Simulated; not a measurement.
# Pd2, PBE: a self-consistent calculation at fixed positions

Program: an electronic-structure code (development build), plane waves with its own PAW datasets. The system is an isolated atom, molecule or cluster in a periodic box.

## Input

Lengths are in Å, energies in eV and positions fractional. Keys for the starting density, mixing and convergence are left out.

```yaml
crystal:
  lattice:
    - [9.10836, 0.0, 0.0]
    - [0.0, 10.503292, 0.0]
    - [0.0, 0.0, 6.286559]
  atoms:
    - { symbol: Pd, position: [0.207514, 0.478425, 0.158367] }
    - { symbol: Pd, position: [0.381355, 0.25557, 0.030038] }
kpoints:
  mp_grid: { grid: [1, 1, 1], shift: [0.0, 0.0, 0.0] }
magnetization:
  spin_polarized: false
scf:
  occupations: { method: fermi_dirac }
  lower_state_search: "off"
hamiltonian:
  pseudopotentials: { kind: paw }
  xc: pbe
basis:
  ecutwfc: 420
```

## Result

- Free energy: -13939.3429 eV per cell, -6969.6714 eV per atom (its zero depends on the PAW datasets)
- Energy extrapolated to zero smearing: -13939.1634 eV per cell
- Valence electrons: 36
- k-points at the start of the run: 1
- Spin: not polarised

Electrons near each atom are the smooth valence density's integral over a sphere (radii in Å: Pd 1.40). The spheres may overlap, only waves up to 11 Å⁻¹ are summed, and the values aren't ionic charges.

| Atom | Electrons |
|---|---|
| Pd 1 | 16.89 |
| Pd 2 | 16.89 |

Long-wave Fourier components of the smooth valence density, as its integral over the cell times exp(-iG·r), in electrons:

| h k l | d, Å | Re | Im |
|---|---|---|---|
| 0 1 0 | 10.503 | -17.8 | -19.7 |
| 1 0 0 | 9.108 | -8.05 | -28.1 |
| 1 1 0 | 6.881 | -17.2 | 27.6 |
| 1 -1 0 | 6.881 | 9.56 | 4.69 |
| 0 0 1 | 6.287 | 24.6 | -16.6 |
| 0 1 1 | 5.394 | -13.7 | -3.41 |
| 0 1 -1 | 5.394 | -4.25 | -29.5 |
| 0 2 0 | 5.252 | -0.54 | 5.38 |
| 1 0 1 | 5.174 | -23.3 | -19.6 |
| 1 0 -1 | 5.174 | 5.53 | -17.1 |
| 1 1 1 | 4.641 | 0.89 | 25.2 |
| 1 1 -1 | 4.641 | -26.2 | 11.8 |
| 1 -1 1 | 4.641 | 19.6 | -2.68 |
| 1 -1 -1 | 4.641 | -1.08 | -1.88 |

This state isn't known to be the ground state.
